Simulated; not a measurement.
# Hg4Si4N8, r2SCAN: a self-consistent calculation at fixed positions

Program: an electronic-structure code (development build), plane waves with its own PAW datasets. The cell is a known structure type with other elements put in, at an estimated volume. It was generated, and needn't be a real material.

## Input

Lengths are in Å, energies in eV and positions fractional. Keys for the starting density, mixing and convergence are left out.

```yaml
crystal:
  lattice:
    - [5.233263, 0.0, 0.0]
    - [2.616632, -5.303901, 0.0]
    - [0.0, 0.0, -7.082544]
  atoms:
    - { symbol: Hg, position: [0.33556, 0.32888, 0.93477] }
    - { symbol: Hg, position: [0.16444, 0.67112, 0.43477] }
    - { symbol: Hg, position: [0.66444, 0.67112, 0.06523] }
    - { symbol: Hg, position: [0.83556, 0.32888, 0.56523] }
    - { symbol: Si, position: [0.04941, 0.90118, 0.85955] }
    - { symbol: Si, position: [0.45059, 0.09882, 0.35955] }
    - { symbol: Si, position: [0.95059, 0.09882, 0.14045] }
    - { symbol: Si, position: [0.54941, 0.90118, 0.64045] }
    - { symbol: "N", position: [0.3981, 0.2038, 0.5808] }
    - { symbol: "N", position: [0.1019, 0.7962, 0.0808] }
    - { symbol: "N", position: [0.6019, 0.7962, 0.4192] }
    - { symbol: "N", position: [0.8981, 0.2038, 0.9192] }
    - { symbol: "N", position: [0.34777, 0.80446, 0.75] }
    - { symbol: "N", position: [0.15223, 0.19554, 0.25] }
    - { symbol: "N", position: [0.65223, 0.19554, 0.25] }
    - { symbol: "N", position: [0.84777, 0.80446, 0.75] }
kpoints:
  mp_grid: { grid: [4, 4, 3], shift: [0.0, 0.0, 0.5] }
magnetization:
  spin_polarized: false
scf:
  occupations: { method: fermi_dirac }
  lower_state_search: "off"
hamiltonian:
  pseudopotentials: { kind: paw }
  xc: r2scan
basis:
  ecutwfc: 500
```

## Result

- Free energy: -60941.4755 eV per cell, -3808.8422 eV per atom (its zero depends on the PAW datasets)
- Energy extrapolated to zero smearing: -60941.4144 eV per cell
- Valence electrons: 136
- k-points at the start of the run: 14
- Spin: not polarised

Electrons near each atom are the smooth valence density's integral over a sphere (radii in Å: Hg 1.40, Si 1.40, N 1.02). The spheres may overlap, only waves up to 11 Å⁻¹ are summed, and the values aren't ionic charges.

| Atom | Electrons |
|---|---|
| Hg 1 | 18.33 |
| Hg 2 | 18.33 |
| Hg 3 | 18.33 |
| Hg 4 | 18.33 |
| Si 5 | 7.22 |
| Si 6 | 7.22 |
| Si 7 | 7.22 |
| Si 8 | 7.22 |
| N 9 | 5.21 |
| N 10 | 5.21 |
| N 11 | 5.21 |
| N 12 | 5.21 |
| N 13 | 5.32 |
| N 14 | 5.32 |
| N 15 | 5.32 |
| N 16 | 5.32 |

Long-wave Fourier components of the smooth valence density, as its integral over the cell times exp(-iG·r), in electrons:

| h k l | d, Å | Re | Im |
|---|---|---|---|
| 0 1 0 | 5.304 | -12.6 | 0.00 |
| 0 1 1 | 4.245 | 9.93 | 0.00 |
| 0 1 -1 | 4.245 | -9.93 | 0.00 |
| 1 1 1 | 3.912 | -12.1 | 0.00 |
| 1 1 -1 | 3.912 | -12.1 | 0.00 |
| 1 0 1 | 3.912 | -12.1 | 0.00 |
| 1 0 -1 | 3.912 | -12.1 | 0.00 |
| 0 0 2 | 3.541 | 29.6 | 0.00 |
| 0 1 2 | 2.945 | -19.1 | 0.00 |
| 0 1 -2 | 2.945 | -19.1 | 0.00 |
| 1 0 2 | 2.827 | 23.9 | 0.00 |
| 1 0 -2 | 2.827 | -23.9 | 0.00 |
| 1 1 2 | 2.827 | -23.9 | 0.00 |
| 1 1 -2 | 2.827 | 23.9 | 0.00 |

This state isn't known to be the ground state.
